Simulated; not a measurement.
# Cl4Se4, a composed functional: a self-consistent calculation at fixed positions

Program: an electronic-structure code (development build), plane waves with its own PAW datasets. The cell is a known structure type with other elements put in, then strained and with its atoms displaced. It was generated, and needn't be a real material.

## Input

Lengths are in Å, energies in eV and positions fractional. Keys for the starting density, mixing and convergence are left out.

```yaml
crystal:
  lattice:
    - [-13.498084, 0.207464, 0.318285]
    - [-0.010329, -3.191288, 2.567519]
    - [-0.109777, 3.19746, 2.575359]
  atoms:
    - { symbol: Cl, position: [0.83569, 0.920252, 0.02912] }
    - { symbol: Cl, position: [0.159651, 0.067795, 0.941883] }
    - { symbol: Cl, position: [0.677346, 0.432077, 0.535285] }
    - { symbol: Cl, position: [0.337414, 0.57877, 0.461854] }
    - { symbol: Se, position: [0.939863, 0.15467, 0.442854] }
    - { symbol: Se, position: [0.057845, 0.418073, 0.190668] }
    - { symbol: Se, position: [0.551333, 0.665924, 0.935504] }
    - { symbol: Se, position: [0.447577, 0.938692, 0.690871] }
kpoints:
  mp_grid: { grid: [2, 5, 5], shift: [0.5, 0.0, 0.0] }
magnetization:
  spin_polarized: false
scf:
  occupations: { method: fermi_dirac, width: 0.0614 }
  lower_state_search: "off"
hamiltonian:
  pseudopotentials: { kind: paw }
  xc:
    exchange: { pbe: { weight: 1.0, kappa: 1.104, mu: 0.183 } }
    correlation: { pbe: { weight: 1.0, beta: 0.0573 } }
basis:
  ecutwfc: 420
```

## Result

- Free energy: -26118.3966 eV per cell, -3264.7996 eV per atom (its zero depends on the PAW datasets)
- Energy extrapolated to zero smearing: -26118.3966 eV per cell
- Valence electrons: 92
- k-points at the start of the run: 25
- Spin: not polarised

Electrons near each atom are the smooth valence density's integral over a sphere (radii in Å: Cl 1.28, Se 1.40). The spheres may overlap, only waves up to 11 Å⁻¹ are summed, and the values aren't ionic charges.

| Atom | Electrons |
|---|---|
| Cl 1 | 6.14 |
| Cl 2 | 6.33 |
| Cl 3 | 6.11 |
| Cl 4 | 6.20 |
| Se 5 | 14.93 |
| Se 6 | 15.23 |
| Se 7 | 14.97 |
| Se 8 | 15.09 |

Long-wave Fourier components of the smooth valence density, as the integral over the cell of the density times exp(-iG·r), in electrons:

| h k l | d, Å | Re | Im |
|---|---|---|---|
| 1 0 0 | 13.482 | 0.14 | 0.56 |
| 2 0 0 | 6.741 | 32.6 | 0.92 |
| 3 0 0 | 4.494 | -3.03 | -1.78 |
| 0 0 1 | 4.006 | -0.34 | 1.25 |
| 0 1 0 | 4.001 | 1.40 | -0.37 |
| 1 0 1 | 3.900 | -4.25 | -30.5 |
| 1 1 0 | 3.854 | -0.57 | -29.3 |
| 1 -1 0 | 3.818 | -0.21 | 29.9 |
| 1 0 -1 | 3.783 | -4.21 | 28.6 |
| 2 0 1 | 3.532 | -3.60 | -18.9 |
| 2 1 0 | 3.467 | 1.48 | 20.9 |
| 2 -1 0 | 3.415 | 1.82 | 20.5 |
| 4 0 0 | 3.370 | 0.01 | 0.50 |
| 2 0 -1 | 3.362 | 5.88 | -19.9 |

This state isn't known to be the ground state.
